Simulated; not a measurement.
# Se3Lu, LDA with spin-orbit coupling: a self-consistent calculation at fixed positions

Program: an electronic-structure code (development build), plane waves with its own PAW datasets. The cell is a known structure type with other elements put in, then strained and with its atoms displaced. It was generated, and needn't be a real material.

## Input

Lengths are in Å, energies in eV and positions fractional. Keys for the starting density, mixing and convergence are left out.

```yaml
crystal:
  lattice:
    - [4.360521, -0.060359, 0.069331]
    - [-0.060359, 4.298193, 0.053775]
    - [0.069331, 0.053775, 4.399447]
  atoms:
    - { symbol: Se, position: [0.975292, 0.459646, 0.533815] }
    - { symbol: Se, position: [0.508577, 0.96795, 0.567245] }
    - { symbol: Se, position: [0.515495, 0.504178, 0.997233] }
    - { symbol: Lu, position: [0.945192, 0.04142, 0.026798] }
kpoints:
  mp_grid: { grid: [4, 4, 4], shift: [0.5, 0.0, 0.5] }
magnetization:
  noncollinear: true
  spin_orbit: true
scf:
  occupations: { method: fermi_dirac }
hamiltonian:
  pseudopotentials: { kind: paw_fr }
  xc: lda
basis:
  ecutwfc: 420
```

## Result

- Free energy: -30661.8723 eV per cell, -7665.4681 eV per atom (its zero depends on the PAW datasets)
- Energy extrapolated to zero smearing: -30661.8315 eV per cell
- Valence electrons: 73
- k-points at the start of the run: 32
- Spin: spinor wavefunctions, with every site's spin moment under 0.01 μB

Electrons near each atom are the smooth valence density's integral over a sphere (radii in Å: Se 1.40, Lu 1.40). The spheres may overlap, only waves up to 11 Å⁻¹ are summed, and the values aren't ionic charges.

| Atom | Electrons |
|---|---|
| Se 1 | 15.00 |
| Se 2 | 14.95 |
| Se 3 | 15.03 |
| Lu 4 | 22.87 |

Long-wave Fourier components of the smooth valence density, as its integral over the cell times exp(-iG·r), in electrons:

| h k l | d, Å | Re | Im |
|---|---|---|---|
| 0 0 1 | 4.397 | 8.42 | 4.97 |
| 1 0 0 | 4.358 | 5.98 | 10.9 |
| 0 1 0 | 4.296 | 6.64 | -5.60 |
| 1 0 1 | 3.146 | 4.90 | -0.40 |
| 0 1 1 | 3.112 | 5.05 | -4.26 |
| 1 -1 0 | 3.104 | 3.62 | 13.2 |
| 1 0 -1 | 3.046 | 4.06 | 9.78 |
| 0 1 -1 | 3.034 | 7.06 | -2.68 |
| 1 1 0 | 3.017 | 7.11 | -5.85 |
| 1 -1 1 | 2.541 | 40.3 | -2.98 |
| 1 1 1 | 2.535 | 43.6 | -3.03 |
| 1 -1 -1 | 2.530 | 39.6 | 12.6 |
| 1 1 -1 | 2.442 | 39.2 | 12.9 |
| 0 0 2 | 2.198 | 34.9 | -14.1 |

This state isn't known to be the ground state.
